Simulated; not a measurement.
# Si2Mo2PrC, PBE +U: a self-consistent calculation at fixed positions

Program: an electronic-structure code (development build), plane waves with its own PAW datasets. The cell is a slab in vacuum. It was generated, and needn't be a real material.

## Input

Lengths are in Å, energies in eV and positions fractional. Keys for the starting density, mixing and convergence are left out.

```yaml
crystal:
  lattice:
    - [4.156222, 0.0, 0.0]
    - [-0.131579, -5.212292, 0.0]
    - [0.0, 0.0, 19.19065312]
  atoms:
    - { symbol: Si, position: [0.484014, 0.780409, 0.5482501] }
    - { symbol: Si, position: [0.468861, 0.258321, 0.55505016] }
    - { symbol: Mo, position: [0.490994, 0.009772, 0.44844464], spin: 2.0 }
    - { symbol: Mo, position: [0.015192, 0.996717, 0.55707604], spin: 2.0 }
    - { symbol: Pr, position: [0.930591, 0.487385, 0.44292396], spin: 2.0 }
    - { symbol: C, position: [0.972162, 0.994022, 0.44672135] }
  symmetry: { detect: false, time_reversal: true }
kpoints:
  mp_grid: { grid: [4, 4, 1], shift: [0.0, 0.0, 0.0] }
magnetization:
  spin_polarized: true
scf:
  occupations: { method: fermi_dirac, width: 0.0155 }
  lower_state_search: "off"
hamiltonian:
  pseudopotentials: { kind: paw }
  xc: pbe
  hubbard:
    projectors: all-electron-ortho-atomic
    sites: [{ species: Mo, l: d, u: 2.8, j: 1.0 }]
efield:
  axis: 3
  dipole_correction: true
basis:
  ecutwfc: 420
```

## Result

- Free energy: -18360.9278 eV per cell, -3060.1546 eV per atom (its zero depends on the PAW datasets)
- Energy extrapolated to zero smearing: -18360.9244 eV per cell
- Valence electrons: 53
- k-points at the start of the run: 10
- Spin: collinear
- Total spin moment of the cell: about 3.1 μB

Electrons near each atom are the smooth valence density's integral over a sphere (radii in Å: Si 1.40, Mo 1.40, Pr 1.40, C 1.06). The spheres may overlap, only waves up to 11 Å⁻¹ are summed, and the values aren't ionic charges. The spin moments are the program's own, from other spheres that don't overlap.

| Atom | Electrons | Spin moment, μB |
|---|---|---|
| Si 1 | 3.97 | -0.02 |
| Si 2 | 3.66 | -0.01 |
| Mo 3 | 13.14 | -0.07 |
| Mo 4 | 13.05 | 0.45 |
| Pr 5 | 10.48 | 2.06 |
| C 6 | 3.88 | -0.07 |

Long-wave Fourier components of the smooth valence density, as its integral over the cell times exp(-iG·r), in electrons:

| h k l | d, Å | Re | Im |
|---|---|---|---|
| 0 0 1 | 19.191 | -48.9 | -2.78 |
| 0 0 2 | 9.595 | 38.0 | 5.09 |
| 0 0 3 | 6.397 | -23.1 | -6.61 |
| 0 1 0 | 5.212 | 17.0 | -1.13 |
| 0 1 1 | 5.030 | -16.2 | 3.43 |
| 0 1 -1 | 5.030 | -15.5 | -1.41 |
| 0 0 4 | 4.798 | 8.04 | 7.21 |
| 0 1 2 | 4.580 | 13.5 | -4.93 |
| 0 1 -2 | 4.580 | 12.0 | 3.55 |
| 1 0 0 | 4.155 | 6.14 | 1.72 |
| 1 0 1 | 4.061 | -3.89 | 0.22 |
| 1 0 -1 | 4.061 | -7.30 | -3.40 |
| 0 1 3 | 4.041 | -9.35 | 5.34 |
| 0 1 -3 | 4.041 | -7.41 | -4.76 |

This state isn't known to be the ground state. An open f shell has many self-consistent states, and a run often ends in a higher one.
